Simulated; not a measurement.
# Cu4CdHo, PBE: a self-consistent calculation at fixed positions

Program: an electronic-structure code (development build), plane waves with its own PAW datasets. The cell is strained, with displaced atoms. It was generated, and needn't be a real material.

## Input

Lengths are in Å, energies in eV and positions fractional. Keys for the starting density, mixing and convergence are left out.

```yaml
crystal:
  lattice:
    - [-0.03099, 3.589396, 3.568309]
    - [3.498055, -0.011214, 3.548533]
    - [3.530215, 3.60178, -0.043374]
  atoms:
    - { symbol: Cu, position: [0.37634, 0.360152, 0.376015] }
    - { symbol: Cu, position: [0.877228, 0.375289, 0.378797] }
    - { symbol: Cu, position: [0.36759, 0.383729, 0.892813] }
    - { symbol: Cu, position: [0.37618, 0.873279, 0.365708] }
    - { symbol: Cd, position: [0.00339, 0.006019, 0.99814] }
    - { symbol: Ho, position: [0.745133, 0.74733, 0.750061] }
kpoints:
  mp_grid: { grid: [4, 5, 4], shift: [0.0, 0.5, 0.5] }
magnetization:
  spin_polarized: false
scf:
  occupations: { method: fermi_dirac }
  lower_state_search: "off"
hamiltonian:
  pseudopotentials: { kind: paw }
  xc: pbe
basis:
  ecutwfc: 420
```

## Result

- Free energy: -46073.3707 eV per cell, -7678.8951 eV per atom (its zero depends on the PAW datasets)
- Energy extrapolated to zero smearing: -46073.0066 eV per cell
- Valence electrons: 117
- k-points at the start of the run: 40
- Spin: not polarised

Electrons near each atom are the smooth valence density's integral over a sphere (radii in Å: Cu 1.40, Cd 1.40, Ho 1.40). The spheres may overlap, only waves up to 11 Å⁻¹ are summed, and the values aren't ionic charges.

| Atom | Electrons |
|---|---|
| Cu 1 | 18.73 |
| Cu 2 | 18.74 |
| Cu 3 | 18.73 |
| Cu 4 | 18.73 |
| Cd 5 | 18.81 |
| Ho 6 | 19.02 |

Long-wave Fourier components of the smooth valence density, as its integral over the cell times exp(-iG·r), in electrons:

| h k l | d, Å | Re | Im |
|---|---|---|---|
| 0 0 1 | 4.156 | -5.59 | -8.38 |
| 1 0 0 | 4.137 | -7.15 | -7.75 |
| 0 1 0 | 4.106 | -7.10 | -7.74 |
| 1 1 1 | 4.089 | -4.31 | 8.13 |
| 1 0 1 | 3.601 | -2.35 | -0.58 |
| 1 1 0 | 3.580 | -1.57 | -1.66 |
| 0 1 1 | 3.529 | -2.62 | -0.45 |
| 0 1 -1 | 2.547 | 23.8 | 1.12 |
| 1 0 -1 | 2.536 | 23.9 | -3.17 |
| 2 1 1 | 2.530 | 23.6 | -0.36 |
| 1 1 2 | 2.521 | 23.9 | 2.98 |
| 1 -1 0 | 2.520 | 23.5 | 0.76 |
| 1 2 1 | 2.491 | 23.3 | -6.31 |
| 1 0 2 | 2.174 | 27.1 | -27.4 |

This state isn't known to be the ground state.
